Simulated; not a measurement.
# Si4Ag8Cd4, a composed functional: a self-consistent calculation at fixed positions

Program: an electronic-structure code (development build), plane waves with its own PAW datasets. The cell is a known structure type with other elements put in, at an estimated volume. It was generated, and needn't be a real material.

## Input

Lengths are in Å, energies in eV and positions fractional. Keys for the starting density, mixing and convergence are left out.

```yaml
crystal:
  lattice:
    - [3.648809, 0.0, 0.0]
    - [0.0, 6.149141, 0.0]
    - [0.0, 0.0, 11.913462]
  atoms:
    - { symbol: Si, position: [0.25, 0.1046, 0.1424] }
    - { symbol: Si, position: [0.75, 0.3954, 0.6424] }
    - { symbol: Si, position: [0.75, 0.8954, 0.8576] }
    - { symbol: Si, position: [0.25, 0.6046, 0.3576] }
    - { symbol: Ag, position: [0.25, 0.236, 0.47] }
    - { symbol: Ag, position: [0.75, 0.264, 0.97] }
    - { symbol: Ag, position: [0.75, 0.764, 0.53] }
    - { symbol: Ag, position: [0.25, 0.736, 0.03] }
    - { symbol: Ag, position: [0.25, 0.651, 0.748] }
    - { symbol: Ag, position: [0.75, 0.849, 0.248] }
    - { symbol: Ag, position: [0.75, 0.349, 0.252] }
    - { symbol: Ag, position: [0.25, 0.151, 0.752] }
    - { symbol: Cd, position: [0.25, 0.9041, 0.6074] }
    - { symbol: Cd, position: [0.75, 0.5959, 0.1074] }
    - { symbol: Cd, position: [0.75, 0.0959, 0.3926] }
    - { symbol: Cd, position: [0.25, 0.4041, 0.8926] }
kpoints:
  mp_grid: { grid: [5, 3, 2], shift: [0.0, 0.0, 0.0] }
magnetization:
  spin_polarized: false
scf:
  occupations: { method: fermi_dirac }
  lower_state_search: "off"
hamiltonian:
  pseudopotentials: { kind: paw }
  xc: { exchange: r2scan, correlation: pbesol }
basis:
  ecutwfc: 500
```

## Result

- Free energy: -96549.3224 eV per cell, -6034.3327 eV per atom (its zero depends on the PAW datasets)
- Energy extrapolated to zero smearing: -96549.2398 eV per cell
- Valence electrons: 248
- k-points at the start of the run: 12
- Spin: not polarised

Electrons near each atom are the smooth valence density's integral over a sphere (radii in Å: Si 1.40, Ag 1.40, Cd 1.40). The spheres may overlap, only waves up to 11 Å⁻¹ are summed, and the values aren't ionic charges.

| Atom | Electrons |
|---|---|
| Si 1 | 3.14 |
| Si 2 | 3.14 |
| Si 3 | 3.14 |
| Si 4 | 3.14 |
| Ag 5 | 18.70 |
| Ag 6 | 18.70 |
| Ag 7 | 18.70 |
| Ag 8 | 18.70 |
| Ag 9 | 18.57 |
| Ag 10 | 18.57 |
| Ag 11 | 18.57 |
| Ag 12 | 18.57 |
| Cd 13 | 19.80 |
| Cd 14 | 19.80 |
| Cd 15 | 19.80 |
| Cd 16 | 19.80 |

Long-wave Fourier components of the smooth valence density, as its integral over the cell times exp(-iG·r), in electrons:

| h k l | d, Å | Re | Im |
|---|---|---|---|
| 0 0 2 | 5.957 | 8.39 | 0.00 |
| 0 1 1 | 5.464 | -44.8 | 0.00 |
| 0 1 -1 | 5.464 | -44.8 | 0.00 |
| 0 1 2 | 4.279 | 54.4 | 0.00 |
| 0 1 -2 | 4.279 | -54.4 | 0.00 |
| 1 0 1 | 3.489 | 77.2 | 0.00 |
| 1 0 -1 | 3.489 | -77.2 | 0.00 |
| 0 1 3 | 3.336 | 11.6 | 0.00 |
| 0 1 -3 | 3.336 | 11.6 | 0.00 |
| 0 2 0 | 3.075 | -46.4 | 0.00 |
| 1 1 1 | 3.034 | 23.6 | 0.00 |
| 1 1 -1 | 3.034 | 23.6 | 0.00 |
| 1 -1 1 | 3.034 | -23.6 | 0.00 |
| 1 -1 -1 | 3.034 | -23.6 | 0.00 |

This state isn't known to be the ground state.
